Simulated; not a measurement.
# Sr3C2O8, PBE: a self-consistent calculation at fixed positions

Program: an electronic-structure code (development build), plane waves with its own PAW datasets. The cell is a known structure type with other elements put in, then strained and with its atoms displaced. It was generated, and needn't be a real material.

## Input

Lengths are in Å, energies in eV and positions fractional. Keys for the starting density, mixing and convergence are left out.

```yaml
crystal:
  lattice:
    - [5.187377, -0.063164, -0.002692]
    - [-2.64839, 4.791002, 0.021366]
    - [-2.615115, 1.645477, 6.250667]
  atoms:
    - { symbol: Sr, position: [0.004342, 0.994666, 0.996972] }
    - { symbol: Sr, position: [0.219636, 0.801073, 0.626715] }
    - { symbol: Sr, position: [0.805012, 0.183191, 0.405656] }
    - { symbol: C, position: [0.410929, 0.602183, 0.217836] }
    - { symbol: C, position: [0.583881, 0.408782, 0.800172] }
    - { symbol: O, position: [0.314105, 0.697735, 0.954071] }
    - { symbol: O, position: [0.652643, 0.322823, 0.019192] }
    - { symbol: O, position: [0.276399, 0.248707, 0.290141] }
    - { symbol: O, position: [0.78678, 0.724942, 0.304001] }
    - { symbol: O, position: [0.259298, 0.719933, 0.318408] }
    - { symbol: O, position: [0.249587, 0.259514, 0.709534] }
    - { symbol: O, position: [0.706489, 0.758747, 0.705294] }
    - { symbol: O, position: [0.736909, 0.287479, 0.715703] }
kpoints:
  mp_grid: { grid: [4, 4, 3], shift: [0.5, 0.0, 0.5] }
magnetization:
  spin_polarized: false
scf:
  occupations: { method: gaussian, width: 0.2109 }
  lower_state_search: "off"
hamiltonian:
  pseudopotentials: { kind: paw }
  xc: pbe
basis:
  ecutwfc: 420
```

## Result

- Free energy: -15673.2014 eV per cell, -1205.6309 eV per atom (its zero depends on the PAW datasets)
- Energy extrapolated to zero smearing: -15673.0538 eV per cell
- Valence electrons: 86
- k-points at the start of the run: 24
- Spin: not polarised

Electrons near each atom are the smooth valence density's integral over a sphere (radii in Å: Sr 1.40, C 1.06, O 0.95). The spheres may overlap, only waves up to 11 Å⁻¹ are summed, and the values aren't ionic charges.

| Atom | Electrons |
|---|---|
| Sr 1 | 8.20 |
| Sr 2 | 8.33 |
| Sr 3 | 8.12 |
| C 4 | 3.65 |
| C 5 | 4.49 |
| O 6 | 5.61 |
| O 7 | 5.79 |
| O 8 | 5.59 |
| O 9 | 5.57 |
| O 10 | 5.56 |
| O 11 | 5.72 |
| O 12 | 5.65 |
| O 13 | 5.59 |

Long-wave Fourier components of the smooth valence density, as its integral over the cell times exp(-iG·r), in electrons:

| h k l | d, Å | Re | Im |
|---|---|---|---|
| 0 0 1 | 6.242 | -1.33 | 2.75 |
| 0 1 0 | 4.602 | -0.05 | 0.96 |
| 1 -1 -1 | 4.472 | 0.29 | -1.32 |
| 1 0 0 | 4.387 | -1.51 | -1.39 |
| 0 1 1 | 4.257 | 1.52 | -0.53 |
| 1 -1 0 | 4.121 | 2.13 | -1.29 |
| 1 0 -1 | 4.058 | 0.84 | 1.74 |
| 0 1 -1 | 3.323 | -4.11 | -1.10 |
| 1 -1 -2 | 3.289 | -5.34 | 1.68 |
| 1 0 1 | 3.253 | -4.81 | -2.25 |
| 0 0 2 | 3.121 | -11.1 | 3.56 |
| 0 1 2 | 2.955 | 7.41 | -1.21 |
| 1 -1 1 | 2.897 | 6.69 | -3.78 |
| 1 0 -2 | 2.877 | 6.66 | 0.49 |

This state isn't known to be the ground state.
